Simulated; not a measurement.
# Li2Ru2Sn8, r2SCAN: a self-consistent calculation at fixed positions

Program: an electronic-structure code (development build), plane waves with its own PAW datasets. The cell is a known structure type with other elements put in, at an estimated volume. It was generated, and needn't be a real material.

## Input

Lengths are in Å, energies in eV and positions fractional. Keys for the starting density, mixing and convergence are left out.

```yaml
crystal:
  lattice:
    - [0.0, 6.630066, 0.0]
    - [6.630066, 0.0, 0.0]
    - [3.315033, 3.315033, -5.718889]
  atoms:
    - { symbol: Li, position: [0.0, 0.0, 0.0] }
    - { symbol: Li, position: [0.5, 0.5, 0.0] }
    - { symbol: Ru, position: [0.25, 0.25, 0.5] }
    - { symbol: Ru, position: [0.75, 0.75, 0.5] }
    - { symbol: Sn, position: [0.70492, 0.52566, 0.26942] }
    - { symbol: Sn, position: [0.52566, 0.02566, 0.26942] }
    - { symbol: Sn, position: [0.02566, 0.20492, 0.26942] }
    - { symbol: Sn, position: [0.20492, 0.70492, 0.26942] }
    - { symbol: Sn, position: [0.79508, 0.29508, 0.73058] }
    - { symbol: Sn, position: [0.97434, 0.79508, 0.73058] }
    - { symbol: Sn, position: [0.47434, 0.97434, 0.73058] }
    - { symbol: Sn, position: [0.29508, 0.47434, 0.73058] }
kpoints:
  mp_grid: { grid: [3, 3, 3], shift: [0.0, 0.0, 0.0] }
magnetization:
  spin_polarized: false
scf:
  occupations: { method: fermi_dirac }
  lower_state_search: "off"
hamiltonian:
  pseudopotentials: { kind: paw }
  xc: r2scan
basis:
  ecutwfc: 500
```

## Result

- Free energy: -60503.5077 eV per cell, -5041.9590 eV per atom (its zero depends on the PAW datasets)
- Energy extrapolated to zero smearing: -60503.4284 eV per cell
- Valence electrons: 150
- k-points at the start of the run: 6
- Spin: not polarised

Electrons near each atom are the smooth valence density's integral over a sphere (radii in Å: Li 1.40, Ru 1.40, Sn 1.40). The spheres may overlap, only waves up to 11 Å⁻¹ are summed, and the values aren't ionic charges.

| Atom | Electrons |
|---|---|
| Li 1 | 2.82 |
| Li 2 | 2.82 |
| Ru 3 | 15.16 |
| Ru 4 | 15.16 |
| Sn 5 | 12.26 |
| Sn 6 | 12.26 |
| Sn 7 | 12.26 |
| Sn 8 | 12.26 |
| Sn 9 | 12.26 |
| Sn 10 | 12.26 |
| Sn 11 | 12.26 |
| Sn 12 | 12.26 |

Long-wave Fourier components of the smooth valence density, as its integral over the cell times exp(-iG·r), in electrons:

| h k l | d, Å | Re | Im |
|---|---|---|---|
| 0 0 1 | 5.719 | -34.2 | 0.00 |
| 1 1 1 | 4.688 | 5.73 | 0.00 |
| 1 -1 0 | 4.688 | 5.73 | 0.00 |
| 1 1 0 | 3.626 | -15.9 | 0.00 |
| 1 1 2 | 3.626 | -15.9 | 0.00 |
| 1 -1 1 | 3.626 | -15.9 | 0.00 |
| 1 -1 -1 | 3.626 | -15.9 | 0.00 |
| 0 2 1 | 3.315 | -5.18 | 0.00 |
| 2 0 1 | 3.315 | -5.18 | 0.00 |
| 1 2 1 | 2.870 | 31.7 | 0.00 |
| 1 2 2 | 2.870 | 31.7 | 0.00 |
| 1 -2 0 | 2.870 | -31.7 | 0.00 |
| 1 -2 -1 | 2.870 | -31.7 | 0.00 |
| 2 1 1 | 2.870 | -31.7 | 0.00 |

This state isn't known to be the ground state.
